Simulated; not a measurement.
# KOsCl6, r2SCAN: a self-consistent calculation at fixed positions

Program: an electronic-structure code (development build), plane waves with its own PAW datasets. The cell is a crystal's, with a point defect. It was generated, and needn't be a real material.

## Input

Lengths are in Å, energies in eV and positions fractional. Keys for the starting density, mixing and convergence are left out.

```yaml
crystal:
  lattice:
    - [-0.008078, 5.00221, 4.990985]
    - [4.928894, 0.014733, 4.968174]
    - [4.961655, 5.01216, -0.018028]
  atoms:
    - { symbol: K, position: [0.716286, 0.776808, 0.793833] }
    - { symbol: Os, position: [0.961796, 0.042789, 0.992236] }
    - { symbol: Cl, position: [0.778129, 0.233865, 0.225784] }
    - { symbol: Cl, position: [0.24388, 0.74482, 0.263219] }
    - { symbol: Cl, position: [0.215139, 0.82006, 0.734536] }
    - { symbol: Cl, position: [0.726073, 0.264385, 0.743904] }
    - { symbol: Cl, position: [0.244438, 0.229778, 0.75387] }
    - { symbol: Cl, position: [0.791604, 0.7384, 0.231931] }
kpoints:
  mp_grid: { grid: [3, 3, 3], shift: [0.0, 0.5, 0.0] }
magnetization:
  spin_polarized: false
scf:
  occupations: { method: fermi_dirac, width: 0.013 }
  lower_state_search: "off"
hamiltonian:
  pseudopotentials: { kind: paw }
  xc: r2scan
basis:
  ecutwfc: 500
```

## Result

- Free energy: -19447.4837 eV per cell, -2430.9355 eV per atom (its zero depends on the PAW datasets)
- Energy extrapolated to zero smearing: -19447.4780 eV per cell
- Valence electrons: 67
- k-points at the start of the run: 14
- Spin: not polarised

Electrons near each atom are the smooth valence density's integral over a sphere (radii in Å: K 1.40, Os 1.40, Cl 1.28). The spheres may overlap, only waves up to 11 Å⁻¹ are summed, and the values aren't ionic charges.

| Atom | Electrons |
|---|---|
| K 1 | 7.78 |
| Os 2 | 14.71 |
| Cl 3 | 6.33 |
| Cl 4 | 6.09 |
| Cl 5 | 6.19 |
| Cl 6 | 6.14 |
| Cl 7 | 6.18 |
| Cl 8 | 6.15 |

Long-wave Fourier components of the smooth valence density, as its integral over the cell times exp(-iG·r), in electrons:

| h k l | d, Å | Re | Im |
|---|---|---|---|
| 0 0 1 | 5.773 | 15.7 | 7.70 |
| 1 0 0 | 5.757 | 14.7 | 9.75 |
| 1 1 1 | 5.745 | 13.3 | -6.70 |
| 0 1 0 | 5.722 | 16.7 | 3.31 |
| 1 0 1 | 5.000 | 15.5 | 4.10 |
| 1 1 0 | 4.989 | 16.4 | -1.39 |
| 0 1 1 | 4.949 | 17.3 | 1.70 |
| 2 1 1 | 3.533 | 7.41 | 2.04 |
| 0 1 -1 | 3.530 | 6.28 | -5.38 |
| 1 0 -1 | 3.528 | 7.12 | 7.75 |
| 1 1 2 | 3.526 | 6.72 | -2.47 |
| 1 -1 0 | 3.509 | 6.66 | 2.96 |
| 1 2 1 | 3.499 | 7.54 | -4.25 |
| 1 0 2 | 3.017 | 7.05 | -1.95 |

This state isn't known to be the ground state.
